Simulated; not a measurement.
# Rh6CaAs4, a composed functional: a self-consistent calculation at fixed positions

Program: an electronic-structure code (development build), plane waves with its own PAW datasets. The cell is a slab in vacuum. It was generated, and needn't be a real material.

## Input

Lengths are in Å, energies in eV and positions fractional. Keys for the starting density, mixing and convergence are left out.

```yaml
crystal:
  lattice:
    - [7.077051, 0.0, 0.0]
    - [-3.464167, -6.239689, 0.0]
    - [0.0, 0.0, 19.12904678]
  atoms:
    - { symbol: Rh, position: [0.438864, 0.553375, 0.55259574] }
    - { symbol: Rh, position: [0.431931, 0.919871, 0.54992259] }
    - { symbol: Rh, position: [0.05493, 0.535001, 0.54978281] }
    - { symbol: Ca, position: [0.991833, 0.986379, 0.55564958] }
    - { symbol: As, position: [0.185952, 0.806346, 0.45061692] }
    - { symbol: As, position: [0.180481, 0.362083, 0.44617773] }
    - { symbol: As, position: [0.618136, 0.846623, 0.44964557] }
    - { symbol: As, position: [0.65125, 0.332471, 0.54769497] }
    - { symbol: Rh, position: [0.801991, 0.197705, 0.45059194] }
    - { symbol: Rh, position: [0.81071, 0.604581, 0.45817002] }
    - { symbol: Rh, position: [0.391683, 0.207194, 0.44435042] }
kpoints:
  mp_grid: { grid: [3, 3, 1], shift: [0.5, 0.5, 0.0] }
magnetization:
  spin_polarized: false
scf:
  occupations: { method: fermi_dirac, width: 0.0132 }
  lower_state_search: "off"
hamiltonian:
  pseudopotentials: { kind: paw }
  xc: { exchange: r2scan, correlation: pbe }
efield:
  axis: 3
  dipole_correction: true
basis:
  ecutwfc: 500
```

## Result

- Free energy: -59763.4393 eV per cell, -5433.0399 eV per atom (its zero depends on the PAW datasets)
- Energy extrapolated to zero smearing: -59763.4330 eV per cell
- Valence electrons: 172
- k-points at the start of the run: 5
- Spin: not polarised

Electrons near each atom are the smooth valence density's integral over a sphere (radii in Å: Rh 1.40, Ca 1.40, As 1.40). The spheres may overlap, only waves up to 11 Å⁻¹ are summed, and the values aren't ionic charges.

| Atom | Electrons |
|---|---|
| Rh 1 | 16.12 |
| Rh 2 | 16.27 |
| Rh 3 | 16.25 |
| Ca 4 | 8.33 |
| As 5 | 14.30 |
| As 6 | 14.30 |
| As 7 | 14.30 |
| As 8 | 14.31 |
| Rh 9 | 16.50 |
| Rh 10 | 16.35 |
| Rh 11 | 16.33 |

Long-wave Fourier components of the smooth valence density, as its integral over the cell times exp(-iG·r), in electrons:

| h k l | d, Å | Re | Im |
|---|---|---|---|
| 0 0 1 | 19.129 | -161 | -5.84 |
| 0 0 2 | 9.565 | 132 | 10.8 |
| 0 0 3 | 6.376 | -89.6 | -14.3 |
| 0 1 0 | 6.240 | -13.9 | -1.56 |
| 1 0 0 | 6.187 | -13.4 | -2.40 |
| 1 -1 0 | 6.125 | -20.4 | -2.33 |
| 0 1 1 | 5.932 | 8.50 | -3.85 |
| 0 1 -1 | 5.932 | 17.9 | 6.24 |
| 1 0 1 | 5.887 | 14.2 | -1.57 |
| 1 0 -1 | 5.887 | 10.7 | 5.11 |
| 1 -1 1 | 5.833 | 18.6 | -1.01 |
| 1 -1 -1 | 5.833 | 20.1 | 5.91 |
| 0 1 2 | 5.226 | -3.00 | 9.02 |
| 0 1 -2 | 5.226 | -19.6 | -9.42 |

This state isn't known to be the ground state.
